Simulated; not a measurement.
# In2K2Rb4F12, PBEsol: a self-consistent calculation at fixed positions

Program: an electronic-structure code (development build), plane waves with its own PAW datasets. The cell is disordered. It was generated, and needn't be a real material.

## Input

Lengths are in Å, energies in eV and positions fractional. Keys for the starting density, mixing and convergence are left out.

```yaml
crystal:
  lattice:
    - [7.424453, 0.355007, -0.676385]
    - [-1.21297, 7.381722, 1.563589]
    - [1.537915, -0.656532, 6.840895]
  atoms:
    - { symbol: In, position: [0.14219, 0.303215, 0.320559] }
    - { symbol: In, position: [0.86463, 0.403717, 0.564688] }
    - { symbol: K, position: [0.358349, 0.41184, 0.905051] }
    - { symbol: K, position: [0.777486, 0.688531, 0.9249] }
    - { symbol: Rb, position: [0.517633, 0.539248, 0.395106] }
    - { symbol: Rb, position: [0.871066, 0.230859, 0.99771] }
    - { symbol: Rb, position: [0.33197, 0.965852, 0.462375] }
    - { symbol: Rb, position: [0.830141, 0.953757, 0.465883] }
    - { symbol: F, position: [0.142742, 0.06328, 0.129267] }
    - { symbol: F, position: [0.546093, 0.931603, 0.934956] }
    - { symbol: F, position: [0.049431, 0.713971, 0.332946] }
    - { symbol: F, position: [0.103648, 0.212714, 0.638079] }
    - { symbol: F, position: [0.060721, 0.864541, 0.049957] }
    - { symbol: F, position: [0.615948, 0.218266, 0.509334] }
    - { symbol: F, position: [0.617177, 0.24146, 0.749455] }
    - { symbol: F, position: [0.555878, 0.852846, 0.168091] }
    - { symbol: F, position: [0.079994, 0.52876, 0.104794] }
    - { symbol: F, position: [0.23508, 0.898744, 0.860158] }
    - { symbol: F, position: [0.890083, 0.553002, 0.262368] }
    - { symbol: F, position: [0.115228, 0.736075, 0.743187] }
kpoints:
  mp_grid: { grid: [3, 3, 3], shift: [0.0, 0.0, 0.0] }
magnetization:
  spin_polarized: false
scf:
  occupations: { method: fermi_dirac }
  lower_state_search: "off"
hamiltonian:
  pseudopotentials: { kind: paw }
  xc: pbesol
basis:
  ecutwfc: 420
```

## Result

- Free energy: -36544.6466 eV per cell, -1827.2323 eV per atom (its zero depends on the PAW datasets)
- Energy extrapolated to zero smearing: -36544.3954 eV per cell
- Valence electrons: 164
- k-points at the start of the run: 14
- Spin: not polarised

Electrons near each atom are the smooth valence density's integral over a sphere (radii in Å: In 1.40, K 1.40, Rb 1.40, F 0.96). The spheres may overlap, only waves up to 11 Å⁻¹ are summed, and the values aren't ionic charges.

| Atom | Electrons |
|---|---|
| In 1 | 11.46 |
| In 2 | 11.42 |
| K 3 | 7.83 |
| K 4 | 7.85 |
| Rb 5 | 7.49 |
| Rb 6 | 7.49 |
| Rb 7 | 7.48 |
| Rb 8 | 7.47 |
| F 9 | 6.61 |
| F 10 | 6.54 |
| F 11 | 6.60 |
| F 12 | 6.65 |
| F 13 | 6.54 |
| F 14 | 6.70 |
| F 15 | 6.68 |
| F 16 | 6.61 |
| F 17 | 6.66 |
| F 18 | 6.50 |
| F 19 | 6.66 |
| F 20 | 6.57 |

Long-wave Fourier components of the smooth valence density, as its integral over the cell times exp(-iG·r), in electrons:

| h k l | d, Å | Re | Im |
|---|---|---|---|
| 0 1 0 | 7.545 | 0.00 | -4.76 |
| 1 0 0 | 7.331 | 25.3 | -3.33 |
| 0 0 1 | 6.958 | -0.07 | -8.41 |
| 1 -1 0 | 5.673 | -14.5 | -11.8 |
| 1 0 1 | 5.429 | -4.96 | -21.1 |
| 0 1 1 | 5.366 | 16.5 | 25.6 |
| 1 1 0 | 4.922 | -8.38 | -8.33 |
| 0 1 -1 | 4.896 | -0.04 | 13.8 |
| 1 0 -1 | 4.736 | 5.49 | 4.00 |
| 1 -1 1 | 4.477 | 15.5 | -5.88 |
| 1 1 1 | 4.339 | -10.2 | 22.3 |
| 1 -1 -1 | 4.321 | -4.56 | 13.0 |
| 0 2 0 | 3.772 | -7.39 | 18.7 |
| 1 1 -1 | 3.759 | 2.06 | -15.1 |

This state isn't known to be the ground state.
